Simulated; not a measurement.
# Re4Br8, a composed functional: a self-consistent calculation at fixed positions

Program: an electronic-structure code (development build), plane waves with its own PAW datasets. The cell is a known structure type with other elements put in, at an estimated volume. It was generated, and needn't be a real material.

## Input

Lengths are in Å, energies in eV and positions fractional. Keys for the starting density, mixing and convergence are left out.

```yaml
crystal:
  lattice:
    - [6.54916691, 0.0, 0.0]
    - [0.0, 7.68472409, 0.0]
    - [0.0, 0.0, 6.26497068]
  atoms:
    - { symbol: Re, position: [0.0, 0.11, 0.25] }
    - { symbol: Re, position: [0.5, 0.39, 0.75] }
    - { symbol: Re, position: [0.0, 0.89, 0.75] }
    - { symbol: Re, position: [0.5, 0.61, 0.25] }
    - { symbol: Br, position: [0.25, 0.36, 0.125] }
    - { symbol: Br, position: [0.25, 0.14, 0.625] }
    - { symbol: Br, position: [0.75, 0.14, 0.875] }
    - { symbol: Br, position: [0.75, 0.36, 0.375] }
    - { symbol: Br, position: [0.75, 0.64, 0.875] }
    - { symbol: Br, position: [0.75, 0.86, 0.375] }
    - { symbol: Br, position: [0.25, 0.86, 0.125] }
    - { symbol: Br, position: [0.25, 0.64, 0.625] }
kpoints:
  mp_grid: { grid: [3, 3, 3], shift: [0.0, 0.5, 0.0] }
magnetization:
  spin_polarized: false
scf:
  occupations: { method: fermi_dirac }
  lower_state_search: "off"
hamiltonian:
  pseudopotentials: { kind: paw }
  xc: { exchange: r2scan, correlation: pbe }
basis:
  ecutwfc: 500
```

## Result

- Free energy: -65845.5348 eV per cell, -5487.1279 eV per atom (its zero depends on the PAW datasets)
- Energy extrapolated to zero smearing: -65845.2693 eV per cell
- Valence electrons: 116
- k-points at the start of the run: 8
- Spin: not polarised

Electrons near each atom are the smooth valence density's integral over a sphere (radii in Å: Re 1.40, Br 1.40). The spheres may overlap, only waves up to 11 Å⁻¹ are summed, and the values aren't ionic charges.

| Atom | Electrons |
|---|---|
| Re 1 | 13.23 |
| Re 2 | 13.23 |
| Re 3 | 13.23 |
| Re 4 | 13.23 |
| Br 5 | 6.15 |
| Br 6 | 6.15 |
| Br 7 | 6.15 |
| Br 8 | 6.15 |
| Br 9 | 6.15 |
| Br 10 | 6.15 |
| Br 11 | 6.15 |
| Br 12 | 6.15 |

Long-wave Fourier components of the smooth valence density, as its integral over the cell times exp(-iG·r), in electrons:

| h k l | d, Å | Re | Im |
|---|---|---|---|
| 1 1 0 | 4.985 | 36.0 | 0.00 |
| 1 -1 0 | 4.985 | 36.0 | 0.00 |
| 1 1 1 | 3.901 | -25.9 | 0.00 |
| 1 1 -1 | 3.901 | 25.9 | 0.00 |
| 1 -1 1 | 3.901 | 25.9 | 0.00 |
| 1 -1 -1 | 3.901 | -25.9 | 0.00 |
| 0 2 0 | 3.842 | 1.64 | 0.00 |
| 0 2 1 | 3.275 | -16.9 | 0.00 |
| 0 2 -1 | 3.275 | 16.9 | 0.00 |
| 2 0 0 | 3.275 | 9.78 | 0.00 |
| 0 0 2 | 3.132 | -34.1 | 0.00 |
| 1 2 1 | 2.929 | 14.8 | 0.00 |
| 1 2 -1 | 2.929 | 14.8 | 0.00 |
| 1 -2 1 | 2.929 | -14.8 | 0.00 |

This state isn't known to be the ground state.
